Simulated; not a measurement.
# CsCdN3O6, a composed functional: a self-consistent calculation at fixed positions

Program: an electronic-structure code (development build), plane waves with its own PAW datasets. The cell matches entry 1010354 of the Crystallography Open Database, at 0.971 times its volume per atom.

## Input

Lengths are in Å, energies in eV and positions fractional. Keys for the starting density, mixing and convergence are left out.

```yaml
crystal:
  lattice:
    - [5.337601, 0.0, 0.0]
    - [0.0, 5.337601, 0.0]
    - [0.0, 0.0, 5.337601]
  atoms:
    - { symbol: Cs, position: [0.0, 0.0, 0.0] }
    - { symbol: Cd, position: [0.5, 0.5, 0.5] }
    - { symbol: "N", position: [0.0, 0.5, 0.5] }
    - { symbol: "N", position: [0.5, 0.0, 0.5] }
    - { symbol: "N", position: [0.5, 0.5, 0.0] }
    - { symbol: O, position: [0.0, 0.24, 0.5] }
    - { symbol: O, position: [0.0, 0.76, 0.5] }
    - { symbol: O, position: [0.5, 0.0, 0.24] }
    - { symbol: O, position: [0.5, 0.0, 0.76] }
    - { symbol: O, position: [0.24, 0.5, 0.0] }
    - { symbol: O, position: [0.76, 0.5, 0.0] }
kpoints:
  mp_grid: { grid: [4, 4, 4], shift: [0.5, 0.5, 0.5] }
magnetization:
  spin_polarized: false
scf:
  occupations: { method: fermi_dirac, width: 0.0115 }
  lower_state_search: "off"
hamiltonian:
  pseudopotentials: { kind: paw }
  xc:
    exchange: { pbe: { weight: 1.0, kappa: 0.637, mu: 0.1444 } }
    correlation: { pbe: { weight: 1.0, beta: 0.0348 } }
basis:
  ecutwfc: 420
```

## Result

- Free energy: -18315.8384 eV per cell, -1665.0762 eV per atom (its zero depends on the PAW datasets)
- Energy extrapolated to zero smearing: -18315.8329 eV per cell
- Valence electrons: 80
- k-points at the start of the run: 4
- Spin: not polarised

Electrons near each atom are the smooth valence density's integral over a sphere (radii in Å: Cs 1.40, Cd 1.40, N 1.02, O 0.95). The spheres may overlap, only waves up to 11 Å⁻¹ are summed, and the values aren't ionic charges.

| Atom | Electrons |
|---|---|
| Cs 1 | 6.73 |
| Cd 2 | 18.56 |
| N 3 | 5.14 |
| N 4 | 5.14 |
| N 5 | 5.14 |
| O 6 | 5.58 |
| O 7 | 5.58 |
| O 8 | 5.58 |
| O 9 | 5.58 |
| O 10 | 5.58 |
| O 11 | 5.58 |

Long-wave Fourier components of the smooth valence density, as its integral over the cell times exp(-iG·r), in electrons:

| h k l | d, Å | Re | Im |
|---|---|---|---|
| 0 0 1 | 5.338 | -14.6 | 0.00 |
| 0 1 0 | 5.338 | -14.6 | 0.00 |
| 1 0 0 | 5.338 | -14.6 | 0.00 |
| 0 1 1 | 3.774 | 6.31 | 0.00 |
| 0 1 -1 | 3.774 | 6.31 | 0.00 |
| 1 0 1 | 3.774 | 6.31 | 0.00 |
| 1 0 -1 | 3.774 | 6.31 | 0.00 |
| 1 1 0 | 3.774 | 6.31 | 0.00 |
| 1 -1 0 | 3.774 | 6.31 | 0.00 |
| 1 1 1 | 3.082 | -2.74 | 0.00 |
| 1 1 -1 | 3.082 | -2.74 | 0.00 |
| 1 -1 1 | 3.082 | -2.74 | 0.00 |
| 1 -1 -1 | 3.082 | -2.74 | 0.00 |
| 0 0 2 | 2.669 | 30.7 | 0.00 |

This state isn't known to be the ground state.
